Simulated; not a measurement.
# Zn2Cr4S8, PBE: a self-consistent calculation at fixed positions

Program: an electronic-structure code (development build), plane waves with its own PAW datasets. The cell is disordered. It was generated, and needn't be a real material.

## Input

Lengths are in Å, energies in eV and positions fractional. Keys for the starting density, mixing and convergence are left out.

```yaml
crystal:
  lattice:
    - [7.12114, -0.272213, 1.058095]
    - [0.119622, 6.116856, -0.379519]
    - [-0.595216, -0.187457, 5.701181]
  atoms:
    - { symbol: Zn, position: [0.769895, 0.12027, 0.62711] }
    - { symbol: Zn, position: [0.714654, 0.645889, 0.411952] }
    - { symbol: Cr, position: [0.068315, 0.923064, 0.358925] }
    - { symbol: Cr, position: [0.185791, 0.245499, 0.733743] }
    - { symbol: Cr, position: [0.297224, 0.555247, 0.164881] }
    - { symbol: Cr, position: [0.672564, 0.890996, 0.02149] }
    - { symbol: S, position: [0.942854, 0.602017, 0.046982] }
    - { symbol: S, position: [0.305989, 0.939885, 0.984305] }
    - { symbol: S, position: [0.457685, 0.904309, 0.589675] }
    - { symbol: S, position: [0.625471, 0.355757, 0.073755] }
    - { symbol: S, position: [0.392046, 0.184283, 0.33091] }
    - { symbol: S, position: [0.93683, 0.208048, 0.090277] }
    - { symbol: S, position: [0.186054, 0.667188, 0.668422] }
    - { symbol: S, position: [0.491176, 0.514872, 0.741154] }
kpoints:
  mp_grid: { grid: [3, 3, 3], shift: [0.0, 0.0, 0.0] }
magnetization:
  spin_polarized: false
scf:
  occupations: { method: fermi_dirac }
  lower_state_search: "off"
hamiltonian:
  pseudopotentials: { kind: paw }
  xc: pbe
basis:
  ecutwfc: 420
```

## Result

- Free energy: -27353.5025 eV per cell, -1953.8216 eV per atom (its zero depends on the PAW datasets)
- Energy extrapolated to zero smearing: -27353.0960 eV per cell
- Valence electrons: 128
- k-points at the start of the run: 14
- Spin: not polarised

Electrons near each atom are the smooth valence density's integral over a sphere (radii in Å: Zn 1.40, Cr 1.40, S 1.32). The spheres may overlap, only waves up to 11 Å⁻¹ are summed, and the values aren't ionic charges.

| Atom | Electrons |
|---|---|
| Zn 1 | 10.97 |
| Zn 2 | 11.07 |
| Cr 3 | 12.93 |
| Cr 4 | 12.91 |
| Cr 5 | 12.88 |
| Cr 6 | 12.83 |
| S 7 | 5.21 |
| S 8 | 5.28 |
| S 9 | 5.29 |
| S 10 | 5.26 |
| S 11 | 5.25 |
| S 12 | 5.22 |
| S 13 | 5.23 |
| S 14 | 5.23 |

Long-wave Fourier components of the smooth valence density, as its integral over the cell times exp(-iG·r), in electrons:

| h k l | d, Å | Re | Im |
|---|---|---|---|
| 1 0 0 | 7.195 | -1.93 | -3.28 |
| 0 1 0 | 6.100 | 8.25 | 5.74 |
| 0 0 1 | 5.704 | 1.51 | -5.81 |
| 1 -1 0 | 4.707 | 13.8 | 13.7 |
| 1 1 0 | 4.600 | 1.77 | 4.34 |
| 1 0 1 | 4.564 | -4.26 | -3.14 |
| 1 0 -1 | 4.380 | -7.29 | 0.66 |
| 0 1 -1 | 4.379 | -23.9 | -4.60 |
| 0 1 1 | 3.981 | 11.9 | 6.23 |
| 1 -1 1 | 3.825 | -19.9 | 8.67 |
| 1 1 -1 | 3.662 | -12.4 | 14.6 |
| 2 0 0 | 3.598 | -25.0 | -13.5 |
| 1 1 1 | 3.505 | -3.74 | -2.34 |
| 1 -1 -1 | 3.463 | 3.95 | 17.7 |

This state isn't known to be the ground state.
